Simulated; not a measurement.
# LaRbO2, r2SCAN: a self-consistent calculation at fixed positions

Program: an electronic-structure code (development build), plane waves with its own PAW datasets. The cell is a slab in vacuum. It was generated, and needn't be a real material.

## Input

Lengths are in Å, energies in eV and positions fractional. Keys for the starting density, mixing and convergence are left out.

```yaml
crystal:
  lattice:
    - [6.683907, 0.0, 0.0]
    - [-1.005062, -6.381892, 0.0]
    - [0.0, 0.0, 18.47473999]
  atoms:
    - { symbol: La, position: [0.529126, 0.534536, 0.46008767] }
    - { symbol: Rb, position: [0.946692, 0.262865, 0.49165578] }
    - { symbol: O, position: [0.646526, 0.895475, 0.47636198] }
    - { symbol: O, position: [0.27584, 0.674649, 0.53991233] }
kpoints:
  mp_grid: { grid: [3, 3, 1], shift: [0.5, 0.0, 0.0] }
magnetization:
  spin_polarized: false
scf:
  occupations: { method: fermi_dirac, width: 0.1224 }
  lower_state_search: "off"
hamiltonian:
  pseudopotentials: { kind: paw }
  xc: r2scan
efield:
  axis: 3
  dipole_correction: true
basis:
  ecutwfc: 500
```

## Result

- Free energy: -10676.4324 eV per cell, -2669.1081 eV per atom (its zero depends on the PAW datasets)
- Energy extrapolated to zero smearing: -10676.3770 eV per cell
- Valence electrons: 32
- k-points at the start of the run: 5
- Spin: not polarised

Electrons near each atom are the smooth valence density's integral over a sphere (radii in Å: La 1.40, Rb 1.40, O 0.95). The spheres may overlap, only waves up to 11 Å⁻¹ are summed, and the values aren't ionic charges.

| Atom | Electrons |
|---|---|
| La 1 | 8.18 |
| Rb 2 | 7.44 |
| O 3 | 5.45 |
| O 4 | 5.36 |

Long-wave Fourier components of the smooth valence density, as its integral over the cell times exp(-iG·r), in electrons:

| h k l | d, Å | Re | Im |
|---|---|---|---|
| 0 0 1 | 18.475 | -30.8 | -2.32 |
| 0 0 2 | 9.237 | 27.4 | 4.14 |
| 1 0 0 | 6.603 | -5.93 | 2.68 |
| 0 1 0 | 6.382 | -6.30 | 3.99 |
| 1 0 1 | 6.217 | 8.30 | -0.81 |
| 1 0 -1 | 6.217 | 2.71 | -4.56 |
| 0 0 3 | 6.158 | -22.7 | -5.23 |
| 0 1 1 | 6.032 | 5.13 | -3.25 |
| 0 1 -1 | 6.032 | 6.61 | -4.19 |
| 1 0 2 | 5.372 | -9.55 | -0.70 |
| 1 0 -2 | 5.372 | 0.87 | 6.10 |
| 0 1 2 | 5.251 | -3.30 | 2.22 |
| 0 1 -2 | 5.251 | -6.08 | 3.70 |
| 1 -1 0 | 4.993 | -0.25 | 15.4 |

This state isn't known to be the ground state.
